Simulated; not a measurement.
# ClLuC4Bi2, r2SCAN: a self-consistent calculation at fixed positions

Program: an electronic-structure code (development build), plane waves with its own PAW datasets. The cell is a known structure type with other elements put in, then strained and with its atoms displaced. It was generated, and needn't be a real material.

## Input

Lengths are in Å, energies in eV and positions fractional. Keys for the starting density, mixing and convergence are left out.

```yaml
crystal:
  lattice:
    - [3.791084, -0.019014, 0.000502]
    - [-0.019014, 3.787087, 0.026736]
    - [0.001162, 0.061932, 8.693018]
  atoms:
    - { symbol: Cl, position: [0.063543, 0.981618, 0.509031] }
    - { symbol: Lu, position: [0.007766, 0.981786, 0.002968] }
    - { symbol: C, position: [0.510649, 0.012511, 0.859219] }
    - { symbol: C, position: [0.008527, 0.465627, 0.865664] }
    - { symbol: C, position: [0.516675, 0.00383, 0.156865] }
    - { symbol: C, position: [0.008525, 0.472441, 0.152507] }
    - { symbol: Bi, position: [0.50905, 0.510198, 0.704807] }
    - { symbol: Bi, position: [0.502783, 0.500052, 0.283514] }
kpoints:
  mp_grid: { grid: [5, 5, 2], shift: [0.0, 0.0, 0.5] }
magnetization:
  spin_polarized: false
scf:
  occupations: { method: methfessel_paxton, width: 0.0959 }
  lower_state_search: "off"
hamiltonian:
  pseudopotentials: { kind: paw }
  xc: r2scan
basis:
  ecutwfc: 500
```

## Result

- Free energy: -41643.9056 eV per cell, -5205.4882 eV per atom (its zero depends on the PAW datasets)
- Energy extrapolated to zero smearing: -41643.9071 eV per cell
- Valence electrons: 78
- k-points at the start of the run: 25
- Spin: not polarised

Electrons near each atom are the smooth valence density's integral over a sphere (radii in Å: Cl 1.28, Lu 1.40, C 1.06, Bi 1.40). The spheres may overlap, only waves up to 11 Å⁻¹ are summed, and the values aren't ionic charges.

| Atom | Electrons |
|---|---|
| Cl 1 | 6.25 |
| Lu 2 | 23.58 |
| C 3 | 3.60 |
| C 4 | 3.60 |
| C 5 | 3.70 |
| C 6 | 3.69 |
| Bi 7 | 12.87 |
| Bi 8 | 13.10 |

Long-wave Fourier components of the smooth valence density, as its integral over the cell times exp(-iG·r), in electrons:

| h k l | d, Å | Re | Im |
|---|---|---|---|
| 0 0 1 | 8.692 | 19.6 | -0.83 |
| 0 0 2 | 4.346 | 3.64 | -2.38 |
| 1 0 0 | 3.791 | 4.28 | -1.81 |
| 0 1 0 | 3.787 | 4.67 | 1.95 |
| 0 1 1 | 3.490 | 18.3 | 0.77 |
| 1 0 1 | 3.475 | 19.1 | 0.68 |
| 1 0 -1 | 3.474 | 19.5 | 0.62 |
| 0 1 -1 | 3.454 | 19.0 | 0.51 |
| 0 0 3 | 2.897 | 15.6 | 2.07 |
| 0 1 2 | 2.875 | 33.4 | 2.10 |
| 1 0 2 | 2.857 | 33.2 | -2.68 |
| 1 0 -2 | 2.856 | 33.0 | -2.58 |
| 0 1 -2 | 2.835 | 31.8 | 2.11 |
| 1 -1 0 | 2.693 | 24.2 | -2.99 |

This state isn't known to be the ground state.
